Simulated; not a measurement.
# Pb4Sb4, PBE: a self-consistent calculation at fixed positions

Program: an electronic-structure code (development build), plane waves with its own PAW datasets. The cell is a known structure type with other elements put in, at an estimated volume. It was generated, and needn't be a real material.

## Input

Lengths are in Å, energies in eV and positions fractional. Keys for the starting density, mixing and convergence are left out.

```yaml
crystal:
  lattice:
    - [6.290406, 0.0, 0.0]
    - [0.068071, 6.290037, 0.0]
    - [0.068071, 0.067331, 6.289677]
  atoms:
    - { symbol: Pb, position: [0.0, 0.0, 0.0] }
    - { symbol: Pb, position: [0.5, 0.5, 0.0] }
    - { symbol: Pb, position: [0.0, 0.5, 0.5] }
    - { symbol: Pb, position: [0.5, 0.0, 0.5] }
    - { symbol: Sb, position: [0.5, 0.5, 0.5] }
    - { symbol: Sb, position: [0.0, 0.0, 0.5] }
    - { symbol: Sb, position: [0.5, 0.0, 0.0] }
    - { symbol: Sb, position: [0.0, 0.5, 0.0] }
kpoints:
  mp_grid: { grid: [3, 3, 3], shift: [0.5, 0.5, 0.5] }
magnetization:
  spin_polarized: false
scf:
  occupations: { method: fermi_dirac, width: 0.0545 }
  lower_state_search: "off"
hamiltonian:
  pseudopotentials: { kind: paw }
  xc: pbe
basis:
  ecutwfc: 420
```

## Result

- Free energy: -73562.5778 eV per cell, -9195.3222 eV per atom (its zero depends on the PAW datasets)
- Energy extrapolated to zero smearing: -73562.5368 eV per cell
- Valence electrons: 116
- k-points at the start of the run: 6
- Spin: not polarised

Electrons near each atom are the smooth valence density's integral over a sphere (radii in Å: Pb 1.40, Sb 1.40). The spheres may overlap, only waves up to 11 Å⁻¹ are summed, and the values aren't ionic charges.

| Atom | Electrons |
|---|---|
| Pb 1 | 11.99 |
| Pb 2 | 11.99 |
| Pb 3 | 11.99 |
| Pb 4 | 11.99 |
| Sb 5 | 13.06 |
| Sb 6 | 13.06 |
| Sb 7 | 13.06 |
| Sb 8 | 13.06 |

Long-wave Fourier components of the smooth valence density, as its integral over the cell times exp(-iG·r), in electrons:

| h k l | d, Å | Re | Im |
|---|---|---|---|
| 1 1 1 | 3.671 | -5.39 | 0.00 |
| 1 1 -1 | 3.619 | -5.39 | 0.00 |
| 1 -1 1 | 3.619 | -5.39 | 0.00 |
| 1 -1 -1 | 3.619 | -5.39 | 0.00 |
| 0 0 2 | 3.145 | 68.0 | 0.00 |
| 0 2 0 | 3.145 | 68.0 | 0.00 |
| 2 0 0 | 3.145 | 68.0 | 0.00 |
| 0 2 2 | 2.236 | 47.0 | 0.00 |
| 2 0 2 | 2.236 | 47.0 | 0.00 |
| 2 2 0 | 2.236 | 47.0 | 0.00 |
| 2 0 -2 | 2.212 | 46.4 | 0.00 |
| 0 2 -2 | 2.212 | 46.4 | 0.00 |
| 2 -2 0 | 2.212 | 46.4 | 0.00 |

This state isn't known to be the ground state.
